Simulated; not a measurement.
# Ir4Sr2, PBEsol: a self-consistent calculation at fixed positions

Program: an electronic-structure code (development build), plane waves with its own PAW datasets. The cell matches entry 2310983 of the Crystallography Open Database, at 1.003 times its volume per atom.

## Input

Lengths are in Å, energies in eV and positions fractional. Keys for the starting density, mixing and convergence are left out.

```yaml
crystal:
  lattice:
    - [0.0, 3.85381101, 3.85381101]
    - [3.85381101, 0.0, 3.85381101]
    - [3.85381101, 3.85381101, 0.0]
  atoms:
    - { symbol: Ir, position: [0.625, 0.625, 0.625] }
    - { symbol: Ir, position: [0.125, 0.625, 0.625] }
    - { symbol: Ir, position: [0.625, 0.625, 0.125] }
    - { symbol: Ir, position: [0.625, 0.125, 0.625] }
    - { symbol: Sr, position: [0.0, 0.0, 0.0] }
    - { symbol: Sr, position: [0.25, 0.25, 0.25] }
kpoints:
  mp_grid: { grid: [4, 4, 4], shift: [0.0, 0.0, 0.0] }
magnetization:
  spin_polarized: false
scf:
  occupations: { method: fermi_dirac }
  lower_state_search: "off"
hamiltonian:
  pseudopotentials: { kind: paw }
  xc: pbesol
basis:
  ecutwfc: 420
```

## Result

- Free energy: -54181.9261 eV per cell, -9030.3210 eV per atom (its zero depends on the PAW datasets)
- Energy extrapolated to zero smearing: -54181.8352 eV per cell
- Valence electrons: 88
- k-points at the start of the run: 8
- Spin: not polarised

Electrons near each atom are the smooth valence density's integral over a sphere (radii in Å: Ir 1.40, Sr 1.40). The spheres may overlap, only waves up to 11 Å⁻¹ are summed, and the values aren't ionic charges.

| Atom | Electrons |
|---|---|
| Ir 1 | 15.98 |
| Ir 2 | 15.98 |
| Ir 3 | 15.98 |
| Ir 4 | 15.98 |
| Sr 5 | 8.24 |
| Sr 6 | 8.24 |

Long-wave Fourier components of the smooth valence density, as its integral over the cell times exp(-iG·r), in electrons:

| h k l | d, Å | Re | Im |
|---|---|---|---|
| 1 1 1 | 4.450 | -11.9 | -11.9 |
| 0 0 1 | 4.450 | -11.9 | 11.9 |
| 0 1 0 | 4.450 | -11.9 | 11.9 |
| 1 0 0 | 4.450 | -11.9 | 11.9 |
| 1 1 2 | 2.725 | 7.97 | 0.00 |
| 1 2 1 | 2.725 | 7.97 | 0.00 |
| 1 -1 0 | 2.725 | 7.97 | 0.00 |
| 2 1 1 | 2.725 | 7.97 | 0.00 |
| 0 1 -1 | 2.725 | 7.97 | 0.00 |
| 1 0 -1 | 2.725 | 7.97 | 0.00 |
| 0 2 1 | 2.324 | 13.5 | 13.5 |
| 1 2 0 | 2.324 | 13.5 | 13.5 |
| 1 2 2 | 2.324 | 13.5 | -13.5 |
| 1 -1 1 | 2.324 | 13.5 | -13.5 |

This state isn't known to be the ground state.
